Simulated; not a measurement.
# LaBAl2Ru2, PBE: a self-consistent calculation at fixed positions

Program: an electronic-structure code (development build), plane waves with its own PAW datasets. The cell is a slab in vacuum. It was generated, and needn't be a real material.

## Input

Lengths are in Å, energies in eV and positions fractional. Keys for the starting density, mixing and convergence are left out.

```yaml
crystal:
  lattice:
    - [4.177912, 0.0, 0.0]
    - [0.017803, -4.14412, 0.0]
    - [0.0, 0.0, 14.583426]
  atoms:
    - { symbol: La, position: [0.982002, 0.028324, 0.333085] }
    - { symbol: B, position: [0.002665, 0.059847, 0.150417] }
    - { symbol: Al, position: [0.521879, 0.483575, 0.249496] }
    - { symbol: Al, position: [0.477246, 0.491349, 0.039156] }
    - { symbol: Ru, position: [0.485407, 0.016502, 0.132567] }
    - { symbol: Ru, position: [0.054782, 0.487555, 0.150327] }
kpoints:
  mp_grid: { grid: [4, 4, 1], shift: [0.5, 0.5, 0.0] }
magnetization:
  spin_polarized: false
scf:
  occupations: { method: fermi_dirac }
  lower_state_search: "off"
hamiltonian:
  pseudopotentials: { kind: paw }
  xc: pbe
basis:
  ecutwfc: 420
```

## Result

- Free energy: -19237.5448 eV per cell, -3206.2575 eV per atom (its zero depends on the PAW datasets)
- Energy extrapolated to zero smearing: -19237.4918 eV per cell
- Valence electrons: 52
- k-points at the start of the run: 8
- Spin: not polarised

Electrons near each atom are the smooth valence density's integral over a sphere (radii in Å: La 1.40, B 1.15, Al 1.40, Ru 1.40). The spheres may overlap, only waves up to 11 Å⁻¹ are summed, and the values aren't ionic charges.

| Atom | Electrons |
|---|---|
| La 1 | 8.24 |
| B 2 | 3.48 |
| Al 3 | 2.33 |
| Al 4 | 2.20 |
| Ru 5 | 15.45 |
| Ru 6 | 15.68 |

Long-wave Fourier components of the smooth valence density, as its integral over the cell times exp(-iG·r), in electrons:

| h k l | d, Å | Re | Im |
|---|---|---|---|
| 0 0 1 | 14.583 | 19.0 | -39.2 |
| 0 0 2 | 7.292 | -11.8 | -24.3 |
| 0 0 3 | 4.861 | -16.6 | -11.7 |
| 1 0 0 | 4.178 | 4.87 | -4.60 |
| 0 1 0 | 4.144 | 5.31 | -4.28 |
| 1 0 1 | 4.016 | -7.55 | -9.09 |
| 1 0 -1 | 4.016 | -0.71 | 1.80 |
| 0 1 1 | 3.986 | -5.00 | -5.43 |
| 0 1 -1 | 3.986 | 1.70 | 2.67 |
| 0 0 4 | 3.646 | -22.6 | 4.24 |
| 1 0 2 | 3.625 | -10.7 | 5.08 |
| 1 0 -2 | 3.625 | -0.03 | -3.60 |
| 0 1 2 | 3.603 | -2.38 | 4.00 |
| 0 1 -2 | 3.603 | 1.40 | -1.64 |

This state isn't known to be the ground state.
